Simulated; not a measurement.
# Rh4Li4O8, PBE +U: a self-consistent calculation at fixed positions

Program: an electronic-structure code (development build), plane waves with its own PAW datasets. The cell is strained, with displaced atoms. It was generated, and needn't be a real material.

## Input

Lengths are in Å, energies in eV and positions fractional. Keys for the starting density, mixing and convergence are left out.

```yaml
crystal:
  lattice:
    - [1.448843, 2.573353, -0.003242]
    - [1.637904, -0.978755, 9.524684]
    - [4.347, -2.573626, 0.122925]
  atoms:
    - { symbol: Rh, position: [0.969277, 0.977245, 0.042778], spin: 1.0 }
    - { symbol: Rh, position: [0.961073, 0.510444, 0.476799], spin: 1.0 }
    - { symbol: Rh, position: [0.48354, 0.990236, 0.462469], spin: 1.0 }
    - { symbol: Rh, position: [0.397255, 0.531713, 0.018599], spin: 1.0 }
    - { symbol: Li, position: [0.017104, 0.251363, 0.304153] }
    - { symbol: Li, position: [0.964538, 0.737855, 0.769683] }
    - { symbol: Li, position: [0.510014, 0.238185, 0.746969] }
    - { symbol: Li, position: [0.477635, 0.729435, 0.232592] }
    - { symbol: O, position: [0.999693, 0.387851, 0.875182] }
    - { symbol: O, position: [0.032707, 0.870437, 0.390669] }
    - { symbol: O, position: [0.515046, 0.350786, 0.400544] }
    - { symbol: O, position: [0.44473, 0.87844, 0.880026] }
    - { symbol: O, position: [0.966347, 0.130941, 0.640693] }
    - { symbol: O, position: [0.980697, 0.637961, 0.163056] }
    - { symbol: O, position: [0.483029, 0.110189, 0.141126] }
    - { symbol: O, position: [0.531502, 0.59705, 0.650946] }
kpoints:
  mp_grid: { grid: [6, 2, 4], shift: [0.5, 0.5, 0.5] }
magnetization:
  spin_polarized: true
scf:
  occupations: { method: methfessel_paxton, width: 0.175 }
hamiltonian:
  pseudopotentials: { kind: paw }
  xc: pbe
  hubbard:
    sites: [{ species: Rh, l: d, u_eff: 1.07 }]
    projectors: all-electron-ortho-atomic
basis:
  ecutwfc: 420
```

## Result

- Free energy: -30958.9530 eV per cell, -1934.9346 eV per atom (its zero depends on the PAW datasets)
- Energy extrapolated to zero smearing: -30958.9551 eV per cell
- Valence electrons: 128
- k-points at the start of the run: 24
- Spin: collinear, with every site's spin moment under 0.01 μB

Electrons near each atom are the smooth valence density's integral over a sphere (radii in Å: Rh 1.40, Li 1.40, O 0.95). The spheres may overlap, only waves up to 11 Å⁻¹ are summed, and the values aren't ionic charges.

| Atom | Electrons |
|---|---|
| Rh 1 | 17.01 |
| Rh 2 | 17.20 |
| Rh 3 | 17.22 |
| Rh 4 | 16.94 |
| Li 5 | 4.04 |
| Li 6 | 3.52 |
| Li 7 | 3.93 |
| Li 8 | 4.43 |
| O 9 | 5.58 |
| O 10 | 5.87 |
| O 11 | 5.63 |
| O 12 | 5.71 |
| O 13 | 5.61 |
| O 14 | 5.96 |
| O 15 | 5.82 |
| O 16 | 5.83 |

Long-wave Fourier components of the smooth valence density, as the integral over the cell of the density times exp(-iG·r), in electrons:

| h k l | d, Å | Re | Im |
|---|---|---|---|
| 0 1 0 | 9.475 | -0.01 | 6.94 |
| 0 0 1 | 4.928 | -1.48 | -9.75 |
| 0 1 1 | 4.829 | 3.18 | 1.20 |
| 0 2 0 | 4.738 | 44.7 | -2.59 |
| 0 1 -1 | 4.024 | -1.82 | 9.67 |
| 0 2 1 | 3.867 | -0.06 | -8.27 |
| 0 3 0 | 3.159 | 1.36 | 16.1 |
| 0 2 -1 | 3.092 | 1.06 | 4.05 |
| 0 3 1 | 2.973 | 3.32 | -5.44 |
| 1 0 0 | 2.953 | 1.71 | -2.92 |
| 1 -1 0 | 2.820 | -4.71 | 0.52 |
| 1 1 0 | 2.818 | -0.56 | 3.00 |
| 1 0 -1 | 2.556 | 2.09 | -5.56 |
| 1 -1 -1 | 2.543 | 26.8 | 9.98 |

This state isn't known to be the ground state.
